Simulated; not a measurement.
# Gd2Tl6, r2SCAN: a self-consistent calculation at fixed positions

Program: an electronic-structure code (development build), plane waves with its own PAW datasets. The cell matches entry 1523857 of the Crystallography Open Database, at 1.031 times its volume per atom.

## Input

Lengths are in Å, energies in eV and positions fractional. Keys for the starting density, mixing and convergence are left out.

```yaml
crystal:
  lattice:
    - [4.73804353, 4.73804353, 0.0]
    - [0.0, 4.73804353, 4.73804353]
    - [4.73804353, 0.0, 4.73804353]
  atoms:
    - { symbol: Gd, position: [0.0, 0.0, 0.0], spin: 7.0 }
    - { symbol: Gd, position: [0.5, 0.5, 0.5], spin: -7.0 }
    - { symbol: Tl, position: [0.0, 0.5, 0.0] }
    - { symbol: Tl, position: [0.5, 0.0, 0.5] }
    - { symbol: Tl, position: [0.0, 0.0, 0.5] }
    - { symbol: Tl, position: [0.5, 0.5, 0.0] }
    - { symbol: Tl, position: [0.0, 0.5, 0.5] }
    - { symbol: Tl, position: [0.5, 0.0, 0.0] }
kpoints:
  mp_grid: { grid: [4, 4, 4], shift: [0.0, 0.0, 0.0] }
magnetization:
  spin_polarized: true
scf:
  occupations: { method: fermi_dirac, width: 0.0112 }
hamiltonian:
  pseudopotentials: { kind: paw }
  xc: r2scan
basis:
  ecutwfc: 500
```

## Result

- Free energy: -87446.3121 eV per cell, -10930.7890 eV per atom (its zero depends on the PAW datasets)
- Energy extrapolated to zero smearing: -87446.3104 eV per cell
- Valence electrons: 114
- k-points at the start of the run: 8
- Spin: collinear
- Total spin moment of the cell: about 0.0 μB

Electrons near each atom are the smooth valence density's integral over a sphere (radii in Å: Gd 1.40, Tl 1.40). The spheres may overlap, only waves up to 11 Å⁻¹ are summed, and the values aren't ionic charges. The spin moments are the program's own, from other spheres that don't overlap.

| Atom | Electrons | Spin moment, μB |
|---|---|---|
| Gd 1 | 15.64 | 7.21 |
| Gd 2 | 15.64 | -7.21 |
| Tl 3 | 11.35 | 0.00 |
| Tl 4 | 11.35 | 0.00 |
| Tl 5 | 11.35 | 0.00 |
| Tl 6 | 11.35 | 0.00 |
| Tl 7 | 11.35 | 0.00 |
| Tl 8 | 11.35 | 0.00 |

Long-wave Fourier components of the smooth valence density, as its integral over the cell times exp(-iG·r), in electrons:

| h k l | d, Å | Re | Im |
|---|---|---|---|
| 0 1 1 | 4.738 | 8.11 | 0.00 |
| 1 0 1 | 4.738 | 8.11 | 0.00 |
| 1 1 0 | 4.738 | 8.11 | 0.00 |
| 0 1 -1 | 3.350 | 6.93 | 0.00 |
| 1 0 -1 | 3.350 | 6.93 | 0.00 |
| 1 1 2 | 3.350 | 6.93 | 0.00 |
| 1 2 1 | 3.350 | 6.93 | 0.00 |
| 1 -1 0 | 3.350 | 6.93 | 0.00 |
| 2 1 1 | 3.350 | 6.93 | 0.00 |
| 0 0 2 | 2.736 | 56.2 | 0.00 |
| 0 2 0 | 2.736 | 56.2 | 0.00 |
| 2 0 0 | 2.736 | 56.2 | 0.00 |
| 2 2 2 | 2.736 | 56.2 | 0.00 |
| 0 2 2 | 2.369 | 46.8 | 0.00 |

This state isn't known to be the ground state.
